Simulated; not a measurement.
# Mo2, PBE: a self-consistent calculation at fixed positions

Program: an electronic-structure code (development build), plane waves with its own PAW datasets. The cell is strained, with displaced atoms. It was generated, and needn't be a real material.

## Input

Lengths are in Å, energies in eV and positions fractional. Keys for the starting density, mixing and convergence are left out.

```yaml
crystal:
  lattice:
    - [-2.122493, 4.226707, 2.060228]
    - [2.122937, -0.022448, 2.105567]
    - [2.102952, 2.104814, -0.002462]
  atoms:
    - { symbol: Mo, position: [0.941854, 0.891744, 0.999345] }
    - { symbol: Mo, position: [0.442292, 0.493763, 0.058031] }
kpoints:
  mp_grid: { grid: [4, 7, 7], shift: [0.5, 0.0, 0.0] }
magnetization:
  spin_polarized: false
scf:
  occupations: { method: gaussian, width: 0.0493 }
hamiltonian:
  pseudopotentials: { kind: paw }
  xc: pbe
basis:
  ecutwfc: 420
```

## Result

- Free energy: -9910.7117 eV per cell, -4955.3559 eV per atom (its zero depends on the PAW datasets)
- Energy extrapolated to zero smearing: -9910.7094 eV per cell
- Valence electrons: 28
- k-points at the start of the run: 98
- Spin: not polarised

Electrons near each atom are the smooth valence density's integral over a sphere (radii in Å: Mo 1.40). The spheres may overlap, only waves up to 11 Å⁻¹ are summed, and the values aren't ionic charges.

| Atom | Electrons |
|---|---|
| Mo 1 | 12.47 |
| Mo 2 | 12.47 |

Long-wave Fourier components of the smooth valence density, as its integral over the cell times exp(-iG·r), in electrons:

| h k l | d, Å | Re | Im |
|---|---|---|---|
| 1 0 0 | 4.847 | -0.01 | 0.03 |
| 0 1 0 | 2.548 | -1.41 | 3.74 |
| 1 0 1 | 2.547 | -0.43 | 2.31 |
| 0 1 1 | 2.544 | -1.09 | 6.02 |
| 1 -1 0 | 2.459 | 11.4 | 0.05 |
| 0 0 1 | 2.428 | 11.4 | -2.08 |
| 1 1 1 | 2.424 | 8.79 | 5.31 |
| 2 0 0 | 2.424 | 8.75 | 7.79 |
| 2 0 1 | 2.115 | 7.93 | 4.84 |
| 1 -1 -1 | 2.113 | 8.17 | 1.53 |
| 1 1 0 | 2.095 | 6.63 | 5.86 |
| 2 -1 0 | 1.954 | 0.92 | -2.38 |
| 1 0 -1 | 1.923 | 0.74 | -1.22 |
| 2 1 1 | 1.921 | -3.00 | 2.34 |

This state isn't known to be the ground state.
